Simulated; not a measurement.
# ReO6Ba2Ca, PBE: a self-consistent calculation at fixed positions

Program: an electronic-structure code (development build), plane waves with its own PAW datasets. The cell is a slab in vacuum. It was generated, and needn't be a real material.

## Input

Lengths are in Å, energies in eV and positions fractional. Keys for the starting density, mixing and convergence are left out.

```yaml
crystal:
  lattice:
    - [6.084069, 0.0, 0.0]
    - [2.981639, 5.112513, 0.0]
    - [0.0, 0.0, 15.627584]
  atoms:
    - { symbol: Re, position: [0.130296, 0.135235, 0.116339] }
    - { symbol: O, position: [0.970332, 0.428571, 0.192855] }
    - { symbol: O, position: [0.455058, 0.927343, 0.194177] }
    - { symbol: O, position: [0.279721, 0.819083, 0.046302] }
    - { symbol: O, position: [0.847053, 0.247076, 0.047513] }
    - { symbol: O, position: [0.285574, 0.274186, 0.049222] }
    - { symbol: O, position: [0.988755, 0.945145, 0.186028] }
    - { symbol: Ba, position: [0.464115, 0.42004, 0.199053] }
    - { symbol: Ba, position: [0.793024, 0.790651, 0.034671] }
    - { symbol: Ca, position: [0.807514, 0.749927, 0.275128] }
kpoints:
  mp_grid: { grid: [4, 4, 1], shift: [0.5, 0.5, 0.0] }
magnetization:
  spin_polarized: false
scf:
  occupations: { method: fermi_dirac }
  lower_state_search: "off"
hamiltonian:
  pseudopotentials: { kind: paw }
  xc: pbe
basis:
  ecutwfc: 420
```

## Result

- Free energy: -27994.1833 eV per cell, -2799.4183 eV per atom (its zero depends on the PAW datasets)
- Energy extrapolated to zero smearing: -27994.1034 eV per cell
- Valence electrons: 81
- k-points at the start of the run: 8
- Spin: not polarised

Electrons near each atom are the smooth valence density's integral over a sphere (radii in Å: Re 1.40, O 0.95, Ba 1.40, Ca 1.40). The spheres may overlap, only waves up to 11 Å⁻¹ are summed, and the values aren't ionic charges.

| Atom | Electrons |
|---|---|
| Re 1 | 14.46 |
| O 2 | 5.72 |
| O 3 | 5.61 |
| O 4 | 5.59 |
| O 5 | 5.66 |
| O 6 | 5.65 |
| O 7 | 5.62 |
| Ba 8 | 7.31 |
| Ba 9 | 7.28 |
| Ca 10 | 8.65 |

Long-wave Fourier components of the smooth valence density, as the integral over the cell of the density times exp(-iG·r), in electrons:

| h k l | d, Å | Re | Im |
|---|---|---|---|
| 0 0 1 | 15.628 | 45.2 | -52.3 |
| 0 0 2 | 7.814 | -4.47 | -40.9 |
| 1 0 0 | 5.256 | 12.7 | -3.10 |
| 0 0 3 | 5.209 | -8.14 | -8.38 |
| 1 1 0 | 5.201 | -8.49 | -10.5 |
| 0 1 0 | 5.112 | 10.6 | -1.95 |
| 1 0 1 | 4.981 | 7.60 | -15.8 |
| 1 0 -1 | 4.981 | 8.66 | -0.05 |
| 1 1 1 | 4.935 | -6.59 | -3.31 |
| 1 1 -1 | 4.935 | 5.39 | -16.9 |
| 0 1 1 | 4.859 | 9.09 | -12.9 |
| 0 1 -1 | 4.859 | 8.55 | -1.91 |
| 1 0 2 | 4.361 | -10.5 | -14.5 |
| 1 0 -2 | 4.361 | 12.6 | 1.99 |

This state isn't known to be the ground state.
